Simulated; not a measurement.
# Br6K2Ti, r2SCAN: a self-consistent calculation at fixed positions

Program: an electronic-structure code (development build), plane waves with its own PAW datasets. The cell is a known structure type with other elements put in, at an estimated volume. It was generated, and needn't be a real material.

## Input

Lengths are in Å, energies in eV and positions fractional. Keys for the starting density, mixing and convergence are left out.

```yaml
crystal:
  lattice:
    - [0.0, 5.060724, 5.060724]
    - [5.060724, 0.0, 5.060724]
    - [5.060724, 5.060724, 0.0]
  atoms:
    - { symbol: Br, position: [0.76, 0.24, 0.24] }
    - { symbol: Br, position: [0.24, 0.76, 0.24] }
    - { symbol: Br, position: [0.24, 0.76, 0.76] }
    - { symbol: Br, position: [0.76, 0.24, 0.76] }
    - { symbol: Br, position: [0.24, 0.24, 0.76] }
    - { symbol: Br, position: [0.76, 0.76, 0.24] }
    - { symbol: K, position: [0.25, 0.25, 0.25] }
    - { symbol: K, position: [0.75, 0.75, 0.75] }
    - { symbol: Ti, position: [0.0, 0.0, 0.0] }
kpoints:
  mp_grid: { grid: [3, 3, 3], shift: [0.0, 0.0, 0.0] }
magnetization:
  spin_polarized: false
scf:
  occupations: { method: methfessel_paxton, width: 0.04 }
  lower_state_search: "off"
hamiltonian:
  pseudopotentials: { kind: paw }
  xc: r2scan
basis:
  ecutwfc: 500
```

## Result

- Free energy: -22361.1864 eV per cell, -2484.5763 eV per atom (its zero depends on the PAW datasets)
- Energy extrapolated to zero smearing: -22361.1864 eV per cell
- Valence electrons: 72
- k-points at the start of the run: 4
- Spin: not polarised

Electrons near each atom are the smooth valence density's integral over a sphere (radii in Å: Br 1.40, K 1.40, Ti 1.40). The spheres may overlap, only waves up to 11 Å⁻¹ are summed, and the values aren't ionic charges.

| Atom | Electrons |
|---|---|
| Br 1 | 6.18 |
| Br 2 | 6.18 |
| Br 3 | 6.18 |
| Br 4 | 6.18 |
| Br 5 | 6.18 |
| Br 6 | 6.18 |
| K 7 | 7.79 |
| K 8 | 7.79 |
| Ti 9 | 11.12 |

Long-wave Fourier components of the smooth valence density, as the integral over the cell of the density times exp(-iG·r), in electrons:

| h k l | d, Å | Re | Im |
|---|---|---|---|
| 0 0 1 | 5.844 | 12.2 | 0.00 |
| 0 1 0 | 5.844 | 12.2 | 0.00 |
| 1 0 0 | 5.844 | 12.2 | 0.00 |
| 1 1 1 | 5.844 | 12.2 | 0.00 |
| 0 1 1 | 5.061 | 6.13 | 0.00 |
| 1 0 1 | 5.061 | 6.13 | 0.00 |
| 1 1 0 | 5.061 | 6.13 | 0.00 |
| 0 1 -1 | 3.579 | 12.1 | 0.00 |
| 1 0 -1 | 3.579 | 12.1 | 0.00 |
| 1 1 2 | 3.579 | 12.1 | 0.00 |
| 1 -1 0 | 3.579 | 12.1 | 0.00 |
| 1 2 1 | 3.579 | 12.1 | 0.00 |
| 2 1 1 | 3.579 | 12.1 | 0.00 |
| 0 1 2 | 3.052 | 6.85 | 0.00 |

This state isn't known to be the ground state.
